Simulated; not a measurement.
# Cu2Al2S3, a composed functional: a self-consistent calculation at fixed positions

Program: an electronic-structure code (development build), plane waves with its own PAW datasets. The cell is a crystal's, with a point defect. It was generated, and needn't be a real material.

## Input

Lengths are in Å, energies in eV and positions fractional. Keys for the starting density, mixing and convergence are left out.

```yaml
crystal:
  lattice:
    - [-0.000885, 5.242505, 0.001139]
    - [5.234672, -0.000885, -0.004085]
    - [2.620893, 2.619695, -5.127954]
  atoms:
    - { symbol: Cu, position: [0.00786, 0.969974, 0.002405] }
    - { symbol: Cu, position: [0.721392, 0.221812, 0.511419] }
    - { symbol: Al, position: [0.553021, 0.551536, 0.942506] }
    - { symbol: Al, position: [0.27079, 0.686425, 0.51424] }
    - { symbol: S, position: [0.398084, 0.407015, 0.734157] }
    - { symbol: S, position: [0.625083, 0.091566, 0.252523] }
    - { symbol: S, position: [0.148104, 0.656232, 0.254483] }
kpoints:
  mp_grid: { grid: [4, 4, 4], shift: [0.0, 0.0, 0.5] }
magnetization:
  spin_polarized: false
scf:
  occupations: { method: fermi_dirac, width: 0.0164 }
  lower_state_search: "off"
hamiltonian:
  pseudopotentials: { kind: paw }
  xc:
    exchange: { pbe: { weight: 1.0, kappa: 1.221, mu: 0.2072 } }
    correlation: lda
basis:
  ecutwfc: 420
```

## Result

- Free energy: -17168.8573 eV per cell, -2452.6939 eV per atom (its zero depends on the PAW datasets)
- Energy extrapolated to zero smearing: -17168.8573 eV per cell
- Valence electrons: 62
- k-points at the start of the run: 32
- Spin: not polarised

Electrons near each atom are the smooth valence density's integral over a sphere (radii in Å: Cu 1.40, Al 1.40, S 1.32). The spheres may overlap, only waves up to 11 Å⁻¹ are summed, and the values aren't ionic charges.

| Atom | Electrons |
|---|---|
| Cu 1 | 18.59 |
| Cu 2 | 18.50 |
| Al 3 | 2.07 |
| Al 4 | 3.02 |
| S 5 | 5.86 |
| S 6 | 5.56 |
| S 7 | 5.69 |

Long-wave Fourier components of the smooth valence density, as its integral over the cell times exp(-iG·r), in electrons:

| h k l | d, Å | Re | Im |
|---|---|---|---|
| 0 0 1 | 5.127 | -0.73 | -2.93 |
| 1 0 0 | 4.668 | 8.34 | 11.9 |
| 1 0 1 | 4.667 | 19.9 | -19.1 |
| 0 1 1 | 4.665 | 17.7 | 13.6 |
| 0 1 0 | 4.659 | 15.2 | -12.7 |
| 1 -1 0 | 3.705 | -3.76 | -2.51 |
| 1 1 1 | 3.704 | 3.73 | -2.75 |
| 1 -1 -1 | 3.005 | 29.3 | -10.8 |
| 1 1 2 | 3.003 | 28.7 | -3.24 |
| 1 1 0 | 3.001 | 30.1 | 14.8 |
| 1 -1 1 | 3.001 | 29.6 | 3.35 |
| 0 1 2 | 2.864 | 15.1 | -10.9 |
| 1 0 -1 | 2.864 | 16.8 | -11.8 |
| 1 0 2 | 2.862 | 15.2 | 14.8 |

This state isn't known to be the ground state.
